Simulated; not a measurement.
# Au2Br6Cs2, RPBE: a self-consistent calculation at fixed positions

Program: an electronic-structure code (development build), plane waves with its own PAW datasets. The cell matches entry 2206091 of the Crystallography Open Database, at 1.047 times its volume per atom.

## Input

Lengths are in Å, energies in eV and positions fractional. Keys for the starting density, mixing and convergence are left out.

```yaml
crystal:
  lattice:
    - [-3.9398162, 3.9398162, 5.74170632]
    - [3.9398162, -3.9398162, 5.74170632]
    - [3.9398162, 3.9398162, -5.74170632]
  atoms:
    - { symbol: Au, position: [0.0, 0.0, 0.0] }
    - { symbol: Au, position: [0.5, 0.5, 0.0] }
    - { symbol: Br, position: [0.222, 0.222, 0.444] }
    - { symbol: Br, position: [0.222, 0.778, 0.0] }
    - { symbol: Br, position: [0.778, 0.778, 0.556] }
    - { symbol: Br, position: [0.778, 0.222, 0.0] }
    - { symbol: Br, position: [0.7122, 0.7122, 0.0] }
    - { symbol: Br, position: [0.2878, 0.2878, 0.0] }
    - { symbol: Cs, position: [0.75, 0.25, 0.5] }
    - { symbol: Cs, position: [0.25, 0.75, 0.5] }
kpoints:
  mp_grid: { grid: [3, 3, 3], shift: [0.0, 0.0, 0.0] }
magnetization:
  spin_polarized: false
scf:
  occupations: { method: fermi_dirac, width: 0.0244 }
  lower_state_search: "off"
hamiltonian:
  pseudopotentials: { kind: paw }
  xc: rpbe
basis:
  ecutwfc: 420
```

## Result

- Free energy: -54433.6511 eV per cell, -5443.3651 eV per atom (its zero depends on the PAW datasets)
- Energy extrapolated to zero smearing: -54433.6511 eV per cell
- Valence electrons: 98
- k-points at the start of the run: 6
- Spin: not polarised

Electrons near each atom are the smooth valence density's integral over a sphere (radii in Å: Au 1.40, Br 1.40, Cs 1.40). The spheres may overlap, only waves up to 11 Å⁻¹ are summed, and the values aren't ionic charges.

| Atom | Electrons |
|---|---|
| Au 1 | 17.90 |
| Au 2 | 17.81 |
| Br 3 | 6.10 |
| Br 4 | 6.10 |
| Br 5 | 6.10 |
| Br 6 | 6.10 |
| Br 7 | 6.14 |
| Br 8 | 6.14 |
| Cs 9 | 6.69 |
| Cs 10 | 6.69 |

Long-wave Fourier components of the smooth valence density, as its integral over the cell times exp(-iG·r), in electrons:

| h k l | d, Å | Re | Im |
|---|---|---|---|
| 0 1 0 | 6.497 | 1.26 | 0.00 |
| 0 1 -1 | 6.497 | 1.26 | 0.00 |
| 1 0 0 | 6.497 | 1.26 | 0.00 |
| 1 0 -1 | 6.497 | 1.26 | 0.00 |
| 1 1 -1 | 5.742 | 32.3 | 0.00 |
| 0 0 1 | 5.572 | 31.6 | 0.00 |
| 1 -1 0 | 5.572 | 31.6 | 0.00 |
| 0 2 -1 | 3.999 | 30.5 | 0.00 |
| 1 1 0 | 3.999 | 30.5 | 0.00 |
| 2 0 -1 | 3.999 | 30.5 | 0.00 |
| 1 1 -2 | 3.999 | 30.5 | 0.00 |
| 1 -1 -1 | 3.940 | 29.9 | 0.00 |
| 1 -1 1 | 3.940 | 29.9 | 0.00 |
| 1 2 -1 | 3.443 | 7.13 | 0.00 |

This state isn't known to be the ground state.
